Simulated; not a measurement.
# Os2Sb4, a composed functional: a self-consistent calculation at fixed positions

Program: an electronic-structure code (development build), plane waves with its own PAW datasets. The cell is strained, with displaced atoms. It was generated, and needn't be a real material.

## Input

Lengths are in Å, energies in eV and positions fractional. Keys for the starting density, mixing and convergence are left out.

```yaml
crystal:
  lattice:
    - [6.038197, 0.033363, -0.009654]
    - [0.037553, 6.812456, 0.014755]
    - [-0.005218, 0.007084, 3.273061]
  atoms:
    - { symbol: Os, position: [1.0e-05, 0.003643, 0.993102] }
    - { symbol: Os, position: [0.497737, 0.498678, 0.536077] }
    - { symbol: Sb, position: [0.206176, 0.333484, 0.004665] }
    - { symbol: Sb, position: [0.811886, 0.671356, 0.976478] }
    - { symbol: Sb, position: [0.694897, 0.151495, 0.54356] }
    - { symbol: Sb, position: [0.324455, 0.857039, 0.568485] }
kpoints:
  mp_grid: { grid: [2, 2, 4], shift: [0, 0, 0] }
magnetization:
  spin_polarized: false
scf:
  occupations: { method: fermi_dirac }
hamiltonian:
  pseudopotentials: { kind: paw }
  xc:
    exchange: pbe
    correlation: pbe
    exx: [{ coeff: 0.179, omega: 1.136 }, { coeff: 0.031 }]
basis:
  ecutwfc: 420
```

## Result

The hybrid ran on the mesh above. Its free energy and density were then corrected to a 3×3×6 mesh, by adding the change that a PBE run showed between the two meshes.

- Free energy: -48718.0478 eV per cell, -8119.6746 eV per atom (its zero depends on the PAW datasets)
- Valence electrons: 92
- k-points at the start of the run: 12
- Spin: not polarised

Electrons near each atom are the smooth valence density's integral over a sphere (radii in Å: Os 1.40, Sb 1.40). The spheres may overlap, only waves up to 11 Å⁻¹ are summed, and the values aren't ionic charges.

| Atom | Electrons |
|---|---|
| Os 1 | 15.03 |
| Os 2 | 14.90 |
| Sb 3 | 13.22 |
| Sb 4 | 13.18 |
| Sb 5 | 13.23 |
| Sb 6 | 13.19 |

Long-wave Fourier components of the smooth valence density, as its integral over the cell times exp(-iG·r), in electrons:

| h k l | d, Å | Re | Im |
|---|---|---|---|
| 0 1 0 | 6.812 | 2.97 | -0.68 |
| 1 0 0 | 6.038 | -1.76 | -0.06 |
| 1 1 0 | 4.543 | 13.5 | 0.65 |
| 1 -1 0 | 4.494 | 17.5 | 0.49 |
| 0 2 0 | 3.406 | 4.95 | 0.31 |
| 0 0 1 | 3.273 | 1.37 | 10.3 |
| 2 0 0 | 3.019 | -7.74 | 3.34 |
| 1 2 0 | 2.981 | 28.3 | -3.66 |
| 0 1 1 | 2.955 | -2.86 | 2.11 |
| 1 -2 0 | 2.953 | -30.4 | 1.01 |
| 0 1 -1 | 2.945 | 1.62 | -0.99 |
| 1 0 -1 | 2.881 | 29.6 | 2.52 |
| 1 0 1 | 2.874 | 28.8 | -4.64 |
| 2 1 0 | 2.771 | -18.7 | 2.25 |

This state isn't known to be the ground state.
